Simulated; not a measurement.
# Mn2C2O6, PBE: a self-consistent calculation at fixed positions

Program: an electronic-structure code (development build), plane waves with its own PAW datasets. The cell is a slab in vacuum. It was generated, and needn't be a real material.

## Input

Lengths are in Å, energies in eV and positions fractional. Keys for the starting density, mixing and convergence are left out.

```yaml
crystal:
  lattice:
    - [5.960976, 0.0, 0.0]
    - [-2.103075, -4.508694, 0.0]
    - [0.0, 0.0, 17.043186]
  atoms:
    - { symbol: Mn, position: [0.907459, 0.140723, 0.076916] }
    - { symbol: Mn, position: [0.325494, 0.829029, 0.209677] }
    - { symbol: C, position: [0.63079, 0.510791, 0.142459] }
    - { symbol: C, position: [0.234905, 0.77359, 0.029654] }
    - { symbol: O, position: [0.604671, 0.30195, 0.216111] }
    - { symbol: O, position: [0.670407, 0.787338, 0.151743] }
    - { symbol: O, position: [0.705058, 0.365438, 0.08865] }
    - { symbol: O, position: [0.070991, 0.310802, 0.201437] }
    - { symbol: O, position: [0.236035, 0.552433, 0.021184] }
    - { symbol: O, position: [0.177334, 0.87232, 0.09466] }
kpoints:
  mp_grid: { grid: [4, 4, 1], shift: [0.5, 0.0, 0.0] }
magnetization:
  spin_polarized: false
scf:
  occupations: { method: fermi_dirac }
  lower_state_search: "off"
hamiltonian:
  pseudopotentials: { kind: paw }
  xc: pbe
basis:
  ecutwfc: 420
```

## Result

- Free energy: -11687.6831 eV per cell, -1168.7683 eV per atom (its zero depends on the PAW datasets)
- Energy extrapolated to zero smearing: -11687.3690 eV per cell
- Valence electrons: 74
- k-points at the start of the run: 8
- Spin: not polarised

Electrons near each atom are the smooth valence density's integral over a sphere (radii in Å: Mn 1.40, C 1.06, O 0.95). The spheres may overlap, only waves up to 11 Å⁻¹ are summed, and the values aren't ionic charges.

| Atom | Electrons |
|---|---|
| Mn 1 | 14.01 |
| Mn 2 | 13.72 |
| C 3 | 4.84 |
| C 4 | 5.72 |
| O 5 | 5.49 |
| O 6 | 5.83 |
| O 7 | 5.80 |
| O 8 | 5.29 |
| O 9 | 6.12 |
| O 10 | 5.81 |

Long-wave Fourier components of the smooth valence density, as the integral over the cell of the density times exp(-iG·r), in electrons:

| h k l | d, Å | Re | Im |
|---|---|---|---|
| 0 0 1 | 17.043 | 45.4 | -48.6 |
| 0 0 2 | 8.522 | -3.48 | -46.6 |
| 0 0 3 | 5.681 | -17.4 | -13.3 |
| 1 0 0 | 5.402 | 2.48 | -4.62 |
| 1 0 1 | 5.150 | 4.89 | 2.55 |
| 1 0 -1 | 5.150 | 9.45 | -3.82 |
| 1 0 2 | 4.563 | 17.1 | -0.66 |
| 1 0 -2 | 4.563 | 8.39 | 6.54 |
| 1 -1 0 | 4.529 | -16.0 | 8.43 |
| 0 1 0 | 4.509 | 3.86 | 0.73 |
| 1 -1 1 | 4.377 | -5.03 | 19.1 |
| 1 -1 -1 | 4.377 | -9.73 | -2.89 |
| 0 1 1 | 4.359 | 3.12 | -5.00 |
| 0 1 -1 | 4.359 | 0.67 | 3.12 |

This state isn't known to be the ground state. Spin polarisation was switched off, and a magnetic state may lie much lower.
